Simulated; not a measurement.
# Ni2LaAl3, PBE: a self-consistent calculation at fixed positions

Program: an electronic-structure code (development build), plane waves with its own PAW datasets. The cell is a known structure type with other elements put in, then strained and with its atoms displaced. It was generated, and needn't be a real material.

## Input

Lengths are in Å, energies in eV and positions fractional. Keys for the starting density, mixing and convergence are left out.

```yaml
crystal:
  lattice:
    - [5.51431, 0.075284, 0.075931]
    - [-2.691957, 4.713597, -0.242287]
    - [0.058266, -0.181041, 4.041885]
  atoms:
    - { symbol: Ni, position: [0.344901, 0.680037, 0.991334] }
    - { symbol: Ni, position: [0.666105, 0.338198, 0.014126] }
    - { symbol: La, position: [0.980387, 0.991836, 0.981133] }
    - { symbol: Al, position: [0.493854, 0.006759, 0.49784] }
    - { symbol: Al, position: [0.510904, 0.505175, 0.517213] }
    - { symbol: Al, position: [0.006468, 0.494534, 0.500263] }
kpoints:
  mp_grid: { grid: [4, 4, 5], shift: [0.0, 0.5, 0.0] }
magnetization:
  spin_polarized: false
scf:
  occupations: { method: fermi_dirac }
  lower_state_search: "off"
hamiltonian:
  pseudopotentials: { kind: paw }
  xc: pbe
basis:
  ecutwfc: 420
```

## Result

- Free energy: -19545.2944 eV per cell, -3257.5491 eV per atom (its zero depends on the PAW datasets)
- Energy extrapolated to zero smearing: -19545.2268 eV per cell
- Valence electrons: 56
- k-points at the start of the run: 40
- Spin: not polarised

Electrons near each atom are the smooth valence density's integral over a sphere (radii in Å: Ni 1.38, La 1.40, Al 1.40). The spheres may overlap, only waves up to 11 Å⁻¹ are summed, and the values aren't ionic charges.

| Atom | Electrons |
|---|---|
| Ni 1 | 17.69 |
| Ni 2 | 17.70 |
| La 3 | 8.26 |
| Al 4 | 2.29 |
| Al 5 | 2.30 |
| Al 6 | 2.23 |

Long-wave Fourier components of the smooth valence density, as its integral over the cell times exp(-iG·r), in electrons:

| h k l | d, Å | Re | Im |
|---|---|---|---|
| 1 0 0 | 4.825 | -11.6 | 1.46 |
| 0 1 0 | 4.736 | -9.78 | 1.16 |
| 1 -1 0 | 4.704 | -10.2 | 0.09 |
| 0 0 1 | 4.029 | 32.9 | 0.31 |
| 0 1 -1 | 3.212 | -6.45 | 0.30 |
| 1 -1 1 | 3.171 | -10.5 | 0.85 |
| 1 0 -1 | 3.121 | -11.6 | 0.39 |
| 1 0 1 | 3.065 | -8.36 | 1.61 |
| 1 -1 -1 | 2.960 | -7.15 | -0.68 |
| 0 1 1 | 2.943 | -10.3 | 1.69 |
| 1 1 0 | 2.775 | 29.0 | -1.85 |
| 2 -1 0 | 2.755 | 29.0 | 0.45 |
| 1 -2 0 | 2.705 | 28.7 | 2.07 |
| 2 0 0 | 2.413 | -7.72 | 1.31 |

This state isn't known to be the ground state.
